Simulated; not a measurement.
# Ba2I2F2, PBE: a self-consistent calculation at fixed positions

Program: an electronic-structure code (development build), plane waves with its own PAW datasets. The cell is a slab in vacuum. It was generated, and needn't be a real material.

## Input

Lengths are in Å, energies in eV and positions fractional. Keys for the starting density, mixing and convergence are left out.

```yaml
crystal:
  lattice:
    - [6.50062, 0.0, 0.0]
    - [-0.139727, 7.991243, 0.0]
    - [0.0, 0.0, 15.270299]
  atoms:
    - { symbol: Ba, position: [0.13113, 0.178425, 0.066517] }
    - { symbol: Ba, position: [0.613262, 0.82623, 0.055495] }
    - { symbol: I, position: [0.108142, 0.658731, 0.047648] }
    - { symbol: I, position: [0.625723, 0.351522, 0.056862] }
    - { symbol: F, position: [0.864382, 0.00892, 0.157037] }
    - { symbol: F, position: [0.374318, 0.990614, 0.162424] }
kpoints:
  mp_grid: { grid: [3, 3, 1], shift: [0.5, 0.5, 0.0] }
magnetization:
  spin_polarized: false
scf:
  occupations: { method: fermi_dirac }
  lower_state_search: "off"
hamiltonian:
  pseudopotentials: { kind: paw }
  xc: pbe
basis:
  ecutwfc: 420
```

## Result

- Free energy: -28550.2388 eV per cell, -4758.3731 eV per atom (its zero depends on the PAW datasets)
- Energy extrapolated to zero smearing: -28550.2388 eV per cell
- Valence electrons: 68
- k-points at the start of the run: 5
- Spin: not polarised

Electrons near each atom are the smooth valence density's integral over a sphere (radii in Å: Ba 1.40, I 1.40, F 0.96). The spheres may overlap, only waves up to 11 Å⁻¹ are summed, and the values aren't ionic charges.

| Atom | Electrons |
|---|---|
| Ba 1 | 7.30 |
| Ba 2 | 7.30 |
| I 3 | 15.12 |
| I 4 | 15.11 |
| F 5 | 6.64 |
| F 6 | 6.64 |

Long-wave Fourier components of the smooth valence density, as its integral over the cell times exp(-iG·r), in electrons:

| h k l | d, Å | Re | Im |
|---|---|---|---|
| 0 0 1 | 15.270 | 56.3 | -29.8 |
| 0 1 0 | 7.991 | 3.15 | 0.51 |
| 0 0 2 | 7.635 | 30.2 | -42.7 |
| 0 1 1 | 7.080 | -3.91 | -7.96 |
| 0 1 -1 | 7.080 | -2.01 | 9.68 |
| 1 0 0 | 6.500 | 0.23 | 0.94 |
| 1 0 1 | 5.980 | 1.14 | 1.35 |
| 1 0 -1 | 5.980 | -0.01 | 0.35 |
| 0 1 2 | 5.521 | -16.0 | -4.84 |
| 0 1 -2 | 5.521 | -13.1 | 8.30 |
| 0 0 3 | 5.090 | 7.68 | -36.7 |
| 1 -1 0 | 5.086 | -8.96 | -9.61 |
| 1 1 0 | 5.000 | 7.61 | 7.64 |
| 1 0 2 | 4.949 | 2.31 | 0.83 |

This state isn't known to be the ground state.
